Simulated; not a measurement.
# RhNDy3, a composed functional: a self-consistent calculation at fixed positions

Program: an electronic-structure code (development build), plane waves with its own PAW datasets. The cell is a known structure type with other elements put in, at an estimated volume. It was generated, and needn't be a real material.

## Input

Lengths are in Å, energies in eV and positions fractional. Keys for the starting density, mixing and convergence are left out.

```yaml
crystal:
  lattice:
    - [4.561101, 0.0, 0.0]
    - [0.0, 4.561101, 0.0]
    - [0.0, 0.0, 4.561101]
  atoms:
    - { symbol: Rh, position: [0.0, 0.0, 0.0] }
    - { symbol: "N", position: [0.5, 0.5, 0.5] }
    - { symbol: Dy, position: [0.5, 0.5, 0.0] }
    - { symbol: Dy, position: [0.0, 0.5, 0.5] }
    - { symbol: Dy, position: [0.5, 0.0, 0.5] }
kpoints:
  mp_grid: { grid: [4, 4, 4], shift: [0.5, 0.5, 0.5] }
magnetization:
  spin_polarized: false
scf:
  occupations: { method: fermi_dirac }
  lower_state_search: "off"
hamiltonian:
  pseudopotentials: { kind: paw }
  xc: { exchange: { b88: 0.51, rpw86: 0.49 }, correlation: pbe }
basis:
  ecutwfc: 420
```

## Result

- Free energy: -38772.4174 eV per cell, -7754.4835 eV per atom (its zero depends on the PAW datasets)
- Energy extrapolated to zero smearing: -38771.4386 eV per cell
- Valence electrons: 82
- k-points at the start of the run: 4
- Spin: not polarised

Electrons near each atom are the smooth valence density's integral over a sphere (radii in Å: Rh 1.40, N 1.02, Dy 1.40). The spheres may overlap, only waves up to 11 Å⁻¹ are summed, and the values aren't ionic charges.

| Atom | Electrons |
|---|---|
| Rh 1 | 16.12 |
| N 2 | 5.05 |
| Dy 3 | 18.15 |
| Dy 4 | 18.15 |
| Dy 5 | 18.15 |

Long-wave Fourier components of the smooth valence density, as its integral over the cell times exp(-iG·r), in electrons:

| h k l | d, Å | Re | Im |
|---|---|---|---|
| 0 0 1 | 4.561 | -6.42 | 0.00 |
| 0 1 0 | 4.561 | -6.42 | 0.00 |
| 1 0 0 | 4.561 | -6.42 | 0.00 |
| 0 1 1 | 3.225 | 1.80 | 0.00 |
| 0 1 -1 | 3.225 | 1.80 | 0.00 |
| 1 0 1 | 3.225 | 1.80 | 0.00 |
| 1 0 -1 | 3.225 | 1.80 | 0.00 |
| 1 1 0 | 3.225 | 1.80 | 0.00 |
| 1 -1 0 | 3.225 | 1.80 | 0.00 |
| 1 1 1 | 2.633 | 40.7 | 0.00 |
| 1 1 -1 | 2.633 | 40.7 | 0.00 |
| 1 -1 1 | 2.633 | 40.7 | 0.00 |
| 1 -1 -1 | 2.633 | 40.7 | 0.00 |
| 0 0 2 | 2.281 | 40.7 | 0.00 |

This state isn't known to be the ground state.
